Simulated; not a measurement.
# F8V4, r2SCAN: a self-consistent calculation at fixed positions

Program: an electronic-structure code (development build), plane waves with its own PAW datasets. The cell is a known structure type with other elements put in, at an estimated volume. It was generated, and needn't be a real material.

## Input

Lengths are in Å, energies in eV and positions fractional. Keys for the starting density, mixing and convergence are left out.

```yaml
crystal:
  lattice:
    - [4.91201626, 4.91201626, 0.0]
    - [0.0, 4.91201626, 3.34593051]
    - [4.91201626, 0.0, 3.34593051]
  atoms:
    - { symbol: F, position: [0.3046, 0.0, 0.0] }
    - { symbol: F, position: [0.8046, 0.5, 0.5] }
    - { symbol: F, position: [0.25, 0.5546, 0.9454] }
    - { symbol: F, position: [0.75, 0.0546, 0.4454] }
    - { symbol: F, position: [0.1954, 0.5, 0.5] }
    - { symbol: F, position: [0.6954, 0.0, 0.0] }
    - { symbol: F, position: [0.25, 0.9454, 0.5546] }
    - { symbol: F, position: [0.75, 0.4454, 0.0546] }
    - { symbol: V, position: [0.0, 0.0, 0.0], spin: 2.0 }
    - { symbol: V, position: [0.5, 0.5, 0.5], spin: -2.0 }
    - { symbol: V, position: [0.25, 0.25, 0.25], spin: 2.0 }
    - { symbol: V, position: [0.75, 0.75, 0.75], spin: -2.0 }
kpoints:
  mp_grid: { grid: [4, 4, 4], shift: [0.0, 0.0, 0.0] }
magnetization:
  spin_polarized: true
scf:
  occupations: { method: cold, width: 0.1626 }
hamiltonian:
  pseudopotentials: { kind: paw }
  xc: r2scan
basis:
  ecutwfc: 500
```

## Result

- Free energy: -18159.2458 eV per cell, -1513.2705 eV per atom (its zero depends on the PAW datasets)
- Energy extrapolated to zero smearing: -18159.2458 eV per cell
- Valence electrons: 108
- k-points at the start of the run: 13
- Spin: collinear
- Total spin moment of the cell: about 0.0 μB

Electrons near each atom are the smooth valence density's integral over a sphere (radii in Å: F 0.96, V 1.40). The spheres may overlap, only waves up to 11 Å⁻¹ are summed, and the values aren't ionic charges. The spin moments are the program's own, from other spheres that don't overlap.

| Atom | Electrons | Spin moment, μB |
|---|---|---|
| F 1 | 6.75 | 0.01 |
| F 2 | 6.75 | -0.01 |
| F 3 | 6.75 | 0.01 |
| F 4 | 6.75 | -0.01 |
| F 5 | 6.75 | -0.01 |
| F 6 | 6.75 | 0.01 |
| F 7 | 6.75 | 0.01 |
| F 8 | 6.75 | -0.01 |
| V 9 | 11.97 | 2.31 |
| V 10 | 11.97 | -2.31 |
| V 11 | 11.97 | 2.31 |
| V 12 | 11.97 | -2.31 |

Long-wave Fourier components of the smooth valence density, as its integral over the cell times exp(-iG·r), in electrons:

| h k l | d, Å | Re | Im |
|---|---|---|---|
| 0 1 -1 | 3.473 | 41.7 | 0.00 |
| 2 1 1 | 3.473 | 41.7 | 0.00 |
| 1 0 -1 | 2.765 | 17.5 | 0.00 |
| 1 1 2 | 2.765 | 17.5 | 0.00 |
| 1 2 1 | 2.765 | 17.5 | 0.00 |
| 1 -1 0 | 2.765 | 17.5 | 0.00 |
| 2 0 2 | 2.456 | -1.03 | 0.00 |
| 2 2 0 | 2.456 | -1.03 | 0.00 |
| 0 0 2 | 2.410 | 33.9 | 0.00 |
| 0 2 0 | 2.410 | 33.9 | 0.00 |
| 2 0 0 | 2.410 | -33.9 | 0.00 |
| 2 2 2 | 2.410 | -33.9 | 0.00 |
| 1 2 -1 | 2.197 | -21.0 | 0.00 |
| 1 -1 2 | 2.197 | -21.0 | 0.00 |

This state isn't known to be the ground state.
